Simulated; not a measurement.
# YbGeS4Li2, r2SCAN +U: a self-consistent calculation at fixed positions

Program: an electronic-structure code (development build), plane waves with its own PAW datasets. The cell is a known structure type with other elements put in, at an estimated volume. It was generated, and needn't be a real material.

## Input

Lengths are in Å, energies in eV and positions fractional. Keys for the starting density, mixing and convergence are left out.

```yaml
crystal:
  lattice:
    - [-3.17857242, 3.17857242, 3.73772571]
    - [3.17857242, -3.17857242, 3.73772571]
    - [3.17857242, 3.17857242, -3.73772571]
  atoms:
    - { symbol: Yb, position: [0.0, 0.0, 0.0] }
    - { symbol: Ge, position: [0.5, 0.5, 0.0] }
    - { symbol: S, position: [0.46722, 0.46722, 0.60724] }
    - { symbol: S, position: [0.53278, 0.14002, 0.0] }
    - { symbol: S, position: [0.85998, 0.85998, 0.39276] }
    - { symbol: S, position: [0.14002, 0.53278, 0.0] }
    - { symbol: Li, position: [0.75, 0.25, 0.5] }
    - { symbol: Li, position: [0.25, 0.75, 0.5] }
kpoints:
  mp_grid: { grid: [4, 4, 4], shift: [0.5, 0.5, 0.5] }
magnetization:
  spin_polarized: true
scf:
  occupations: { method: fermi_dirac }
hamiltonian:
  pseudopotentials: { kind: paw }
  xc: r2scan
  hubbard:
    projectors: all-electron-ortho-atomic
    sites: [{ species: Yb, l: f, u_eff: 5.49 }]
basis:
  ecutwfc: 500
```

## Result

- Free energy: -22152.7868 eV per cell, -2769.0983 eV per atom (its zero depends on the PAW datasets)
- Energy extrapolated to zero smearing: -22152.7868 eV per cell
- Valence electrons: 68
- k-points at the start of the run: 32 (the crystal's symmetry wasn't imposed)
- Spin: collinear, with every site's spin moment under 0.01 μB

Electrons near each atom are the smooth valence density's integral over a sphere (radii in Å: Yb 1.40, Ge 1.40, S 1.32, Li 1.40). The spheres may overlap, only waves up to 11 Å⁻¹ are summed, and the values aren't ionic charges.

| Atom | Electrons |
|---|---|
| Yb 1 | 22.01 |
| Ge 2 | 13.71 |
| S 3 | 5.52 |
| S 4 | 5.52 |
| S 5 | 5.52 |
| S 6 | 5.52 |
| Li 7 | 3.00 |
| Li 8 | 3.00 |

Eigenvalues of the Hubbard occupation matrices (spin up; spin down):

- Yb 1 4f: 1.00 1.00 1.00 1.00 1.00 1.00 1.00; 1.00 1.00 1.00 1.00 1.00 1.00 1.00

Long-wave Fourier components of the smooth valence density, as its integral over the cell times exp(-iG·r), in electrons:

| h k l | d, Å | Re | Im |
|---|---|---|---|
| 0 1 0 | 4.843 | 5.46 | 0.00 |
| 0 1 -1 | 4.843 | 5.46 | 0.00 |
| 1 0 0 | 4.843 | 5.46 | 0.00 |
| 1 0 -1 | 4.843 | 5.46 | 0.00 |
| 0 0 1 | 4.495 | 28.5 | 0.00 |
| 1 -1 0 | 4.495 | 28.5 | 0.00 |
| 1 1 -1 | 3.738 | 18.2 | 0.00 |
| 1 -1 1 | 3.179 | 21.6 | 0.00 |
| 1 -1 -1 | 3.179 | 21.6 | 0.00 |
| 0 2 -1 | 2.874 | 28.7 | -7.88 |
| 1 1 0 | 2.874 | 28.7 | 7.88 |
| 1 1 -2 | 2.874 | 28.7 | 7.88 |
| 2 0 -1 | 2.874 | 28.7 | -7.88 |
| 0 1 1 | 2.657 | 7.59 | -4.38 |

This state isn't known to be the ground state.
